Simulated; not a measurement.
# Co2F6, PBE: a self-consistent calculation at fixed positions

Program: an electronic-structure code (development build), plane waves with its own PAW datasets. The cell is a known structure type with other elements put in, then strained and with its atoms displaced. It was generated, and needn't be a real material.

## Input

Lengths are in Å, energies in eV and positions fractional. Keys for the starting density, mixing and convergence are left out.

```yaml
crystal:
  lattice:
    - [4.792883, 0.016966, 0.06382]
    - [-2.381749, 4.260116, -0.007129]
    - [0.048962, -2.819384, 4.447419]
  atoms:
    - { symbol: Co, position: [0.08983, 0.069413, 0.005173] }
    - { symbol: Co, position: [0.479054, 0.956217, 0.485803] }
    - { symbol: F, position: [0.243162, 0.893441, 0.733351] }
    - { symbol: F, position: [0.871339, 0.123229, 0.760333] }
    - { symbol: F, position: [0.628212, 0.474331, 0.71707] }
    - { symbol: F, position: [0.784842, 0.140028, 0.267291] }
    - { symbol: F, position: [0.084146, 0.851231, 0.256173] }
    - { symbol: F, position: [0.361101, 0.48075, 0.242165] }
kpoints:
  mp_grid: { grid: [5, 5, 4], shift: [0.0, 0.0, 0.0] }
magnetization:
  spin_polarized: false
scf:
  occupations: { method: gaussian, width: 0.0387 }
  lower_state_search: "off"
hamiltonian:
  pseudopotentials: { kind: paw }
  xc: pbe
basis:
  ecutwfc: 420
```

## Result

- Free energy: -15096.5351 eV per cell, -1887.0669 eV per atom (its zero depends on the PAW datasets)
- Energy extrapolated to zero smearing: -15096.5351 eV per cell
- Valence electrons: 76
- k-points at the start of the run: 51
- Spin: not polarised

Electrons near each atom are the smooth valence density's integral over a sphere (radii in Å: Co 1.39, F 0.96). The spheres may overlap, only waves up to 11 Å⁻¹ are summed, and the values aren't ionic charges.

| Atom | Electrons |
|---|---|
| Co 1 | 18.82 |
| Co 2 | 17.63 |
| F 3 | 6.86 |
| F 4 | 6.68 |
| F 5 | 6.63 |
| F 6 | 6.65 |
| F 7 | 6.63 |
| F 8 | 6.93 |

Long-wave Fourier components of the smooth valence density, as the integral over the cell of the density times exp(-iG·r), in electrons:

| h k l | d, Å | Re | Im |
|---|---|---|---|
| 0 0 1 | 4.463 | -2.13 | -1.83 |
| 0 1 -1 | 4.053 | -1.71 | -9.83 |
| 1 0 0 | 4.032 | 0.90 | -8.16 |
| 1 -1 0 | 3.959 | 1.19 | -0.75 |
| 0 1 0 | 3.618 | 29.3 | -4.01 |
| 1 -1 1 | 3.565 | 32.8 | -2.51 |
| 1 0 -1 | 3.507 | 29.3 | -4.54 |
| 1 0 1 | 2.653 | 17.6 | -6.52 |
| 0 1 -2 | 2.619 | 16.9 | -4.58 |
| 1 -1 -1 | 2.587 | 17.3 | -0.88 |
| 1 1 -1 | 2.454 | 1.18 | -5.16 |
| 1 -2 1 | 2.439 | 10.0 | 1.05 |
| 2 -1 0 | 2.396 | 6.97 | -7.70 |
| 0 1 1 | 2.280 | 0.40 | -7.36 |

This state isn't known to be the ground state. Spin polarisation was switched off, and a magnetic state may lie much lower.
